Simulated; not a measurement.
# Be3Br6, PBE: a self-consistent calculation at fixed positions

Program: an electronic-structure code (development build), plane waves with its own PAW datasets. The cell is a known structure type with other elements put in, then strained and with its atoms displaced. It was generated, and needn't be a real material.

## Input

Lengths are in Å, energies in eV and positions fractional. Keys for the starting density, mixing and convergence are left out.

```yaml
crystal:
  lattice:
    - [6.461539, -0.00851, 0.053968]
    - [-3.238139, 5.730369, -0.033296]
    - [0.059689, -0.008061, 7.050556]
  atoms:
    - { symbol: Be, position: [0.447492, 0.974945, 0.326151] }
    - { symbol: Be, position: [0.006046, 0.479326, 0.675008] }
    - { symbol: Be, position: [0.526347, 0.515251, 0.014654] }
    - { symbol: Br, position: [0.400045, 0.274366, 0.205327] }
    - { symbol: Br, position: [0.745552, 0.167293, 0.556859] }
    - { symbol: Br, position: [0.831823, 0.596839, 0.891084] }
    - { symbol: Br, position: [0.276337, 0.435039, 0.799775] }
    - { symbol: Br, position: [0.13778, 0.732298, 0.45588] }
    - { symbol: Br, position: [0.591652, 0.851002, 0.123828] }
kpoints:
  mp_grid: { grid: [3, 3, 3], shift: [0.0, 0.5, 0.5] }
magnetization:
  spin_polarized: false
scf:
  occupations: { method: fermi_dirac }
  lower_state_search: "off"
hamiltonian:
  pseudopotentials: { kind: paw }
  xc: pbe
basis:
  ecutwfc: 420
```

## Result

- Free energy: -16984.3971 eV per cell, -1887.1552 eV per atom (its zero depends on the PAW datasets)
- Energy extrapolated to zero smearing: -16984.3971 eV per cell
- Valence electrons: 48
- k-points at the start of the run: 14
- Spin: not polarised

Electrons near each atom are the smooth valence density's integral over a sphere (radii in Å: Be 1.31, Br 1.40). The spheres may overlap, only waves up to 11 Å⁻¹ are summed, and the values aren't ionic charges.

| Atom | Electrons |
|---|---|
| Be 1 | 2.19 |
| Be 2 | 2.36 |
| Be 3 | 2.96 |
| Br 4 | 6.26 |
| Br 5 | 6.19 |
| Br 6 | 6.28 |
| Br 7 | 6.25 |
| Br 8 | 6.25 |
| Br 9 | 6.24 |

Long-wave Fourier components of the smooth valence density, as its integral over the cell times exp(-iG·r), in electrons:

| h k l | d, Å | Re | Im |
|---|---|---|---|
| 0 0 1 | 7.050 | 1.19 | -0.11 |
| 0 1 0 | 5.726 | -6.31 | 0.74 |
| 1 -1 0 | 5.633 | -3.48 | 0.21 |
| 1 0 0 | 5.621 | -4.99 | 0.24 |
| 0 1 -1 | 4.449 | -6.44 | 10.7 |
| 0 1 1 | 4.440 | -3.95 | -6.05 |
| 1 -1 1 | 4.435 | 8.78 | -0.41 |
| 1 0 1 | 4.424 | -7.93 | 10.1 |
| 1 -1 -1 | 4.367 | 13.5 | 1.08 |
| 1 0 -1 | 4.366 | -4.16 | -5.75 |
| 0 0 2 | 3.525 | 0.52 | -0.52 |
| 1 -2 0 | 3.290 | -5.32 | 6.56 |
| 1 1 0 | 3.283 | -3.65 | 7.19 |
| 2 -1 0 | 3.230 | -4.54 | -7.28 |

This state isn't known to be the ground state.
